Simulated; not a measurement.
# Cl3Sc, r2SCAN: a self-consistent calculation at fixed positions

Program: an electronic-structure code (development build), plane waves with its own PAW datasets. The cell is a known structure type with other elements put in, at an estimated volume. It was generated, and needn't be a real material.

## Input

Lengths are in Å, energies in eV and positions fractional. Keys for the starting density, mixing and convergence are left out.

```yaml
crystal:
  lattice:
    - [4.604682, 0.0, 0.0]
    - [0.0, 4.604682, 0.0]
    - [0.0, 0.0, 4.604682]
  atoms:
    - { symbol: Cl, position: [0.0, 0.5, 0.5] }
    - { symbol: Cl, position: [0.5, 0.0, 0.5] }
    - { symbol: Cl, position: [0.5, 0.5, 0.0] }
    - { symbol: Sc, position: [0.0, 0.0, 0.0] }
kpoints:
  mp_grid: { grid: [4, 4, 4], shift: [0.5, 0.5, 0.5] }
magnetization:
  spin_polarized: false
scf:
  occupations: { method: gaussian, width: 0.0152 }
  lower_state_search: "off"
hamiltonian:
  pseudopotentials: { kind: paw }
  xc: r2scan
basis:
  ecutwfc: 500
```

## Result

- Free energy: -5395.5594 eV per cell, -1348.8898 eV per atom (its zero depends on the PAW datasets)
- Energy extrapolated to zero smearing: -5395.5594 eV per cell
- Valence electrons: 32
- k-points at the start of the run: 4
- Spin: not polarised

Electrons near each atom are the smooth valence density's integral over a sphere (radii in Å: Cl 1.28, Sc 1.40). The spheres may overlap, only waves up to 11 Å⁻¹ are summed, and the values aren't ionic charges.

| Atom | Electrons |
|---|---|
| Cl 1 | 6.14 |
| Cl 2 | 6.14 |
| Cl 3 | 6.14 |
| Sc 4 | 8.78 |

Long-wave Fourier components of the smooth valence density, as its integral over the cell times exp(-iG·r), in electrons:

| h k l | d, Å | Re | Im |
|---|---|---|---|
| 0 0 1 | 4.605 | 2.44 | 0.00 |
| 0 1 0 | 4.605 | 2.44 | 0.00 |
| 1 0 0 | 4.605 | 2.44 | 0.00 |
| 0 1 1 | 3.256 | 2.58 | 0.00 |
| 0 1 -1 | 3.256 | 2.58 | 0.00 |
| 1 0 1 | 3.256 | 2.58 | 0.00 |
| 1 0 -1 | 3.256 | 2.58 | 0.00 |
| 1 1 0 | 3.256 | 2.58 | 0.00 |
| 1 -1 0 | 3.256 | 2.58 | 0.00 |
| 1 1 1 | 2.659 | 14.2 | 0.00 |
| 1 1 -1 | 2.659 | 14.2 | 0.00 |
| 1 -1 1 | 2.659 | 14.2 | 0.00 |
| 1 -1 -1 | 2.659 | 14.2 | 0.00 |
| 0 0 2 | 2.302 | 11.1 | 0.00 |

This state isn't known to be the ground state.
